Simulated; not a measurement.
# OsCl6Rb2Na, BLYP: a self-consistent calculation at fixed positions

Program: an electronic-structure code (development build), plane waves with its own PAW datasets. The cell is a known structure type with other elements put in, then strained and with its atoms displaced. It was generated, and needn't be a real material.

## Input

Lengths are in Å, energies in eV and positions fractional. Keys for the starting density, mixing and convergence are left out.

```yaml
crystal:
  lattice:
    - [0.103546, 4.935528, 4.95199]
    - [4.782958, 0.259246, 4.79629]
    - [4.936546, 4.933416, 0.105658]
  atoms:
    - { symbol: Os, position: [0.96785, 0.000838, 0.005917] }
    - { symbol: Cl, position: [0.751676, 0.238592, 0.235648] }
    - { symbol: Cl, position: [0.24103, 0.789976, 0.209917] }
    - { symbol: Cl, position: [0.227406, 0.775554, 0.779481] }
    - { symbol: Cl, position: [0.763107, 0.222112, 0.791657] }
    - { symbol: Cl, position: [0.250295, 0.207753, 0.781667] }
    - { symbol: Cl, position: [0.773583, 0.738402, 0.236318] }
    - { symbol: Rb, position: [0.274691, 0.243167, 0.258594] }
    - { symbol: Rb, position: [0.751293, 0.744571, 0.756338] }
    - { symbol: Na, position: [0.502587, 0.47501, 0.505042] }
kpoints:
  mp_grid: { grid: [3, 4, 3], shift: [0.5, 0.5, 0.5] }
magnetization:
  spin_polarized: false
scf:
  occupations: { method: fermi_dirac }
  lower_state_search: "off"
hamiltonian:
  pseudopotentials: { kind: paw }
  xc: blyp
basis:
  ecutwfc: 420
```

## Result

- Free energy: -25975.1667 eV per cell, -2597.5167 eV per atom (its zero depends on the PAW datasets)
- Energy extrapolated to zero smearing: -25975.0638 eV per cell
- Valence electrons: 85
- k-points at the start of the run: 18
- Spin: not polarised

Electrons near each atom are the smooth valence density's integral over a sphere (radii in Å: Os 1.40, Cl 1.28, Rb 1.40, Na 1.40). The spheres may overlap, only waves up to 11 Å⁻¹ are summed, and the values aren't ionic charges.

| Atom | Electrons |
|---|---|
| Os 1 | 15.72 |
| Cl 2 | 6.42 |
| Cl 3 | 6.37 |
| Cl 4 | 6.46 |
| Cl 5 | 6.69 |
| Cl 6 | 6.35 |
| Cl 7 | 6.44 |
| Rb 8 | 7.47 |
| Rb 9 | 7.47 |
| Na 10 | 8.47 |

Long-wave Fourier components of the smooth valence density, as its integral over the cell times exp(-iG·r), in electrons:

| h k l | d, Å | Re | Im |
|---|---|---|---|
| 1 1 1 | 5.734 | 10.0 | 0.95 |
| 1 0 0 | 5.572 | 6.54 | 2.76 |
| 0 0 1 | 5.569 | 11.4 | -0.46 |
| 0 1 0 | 5.336 | 10.1 | -1.25 |
| 1 1 0 | 4.816 | 18.1 | 2.79 |
| 0 1 1 | 4.803 | 18.5 | 2.25 |
| 1 0 1 | 4.794 | 18.7 | 2.30 |
| 2 1 1 | 3.494 | 17.8 | 3.94 |
| 1 1 2 | 3.488 | 19.4 | 1.42 |
| 1 0 -1 | 3.422 | 18.4 | 1.37 |
| 1 2 1 | 3.379 | 18.4 | 1.05 |
| 0 1 -1 | 3.308 | 19.1 | 0.92 |
| 1 -1 0 | 3.305 | 17.9 | -3.23 |
| 2 1 2 | 2.979 | -0.89 | 3.00 |

This state isn't known to be the ground state.
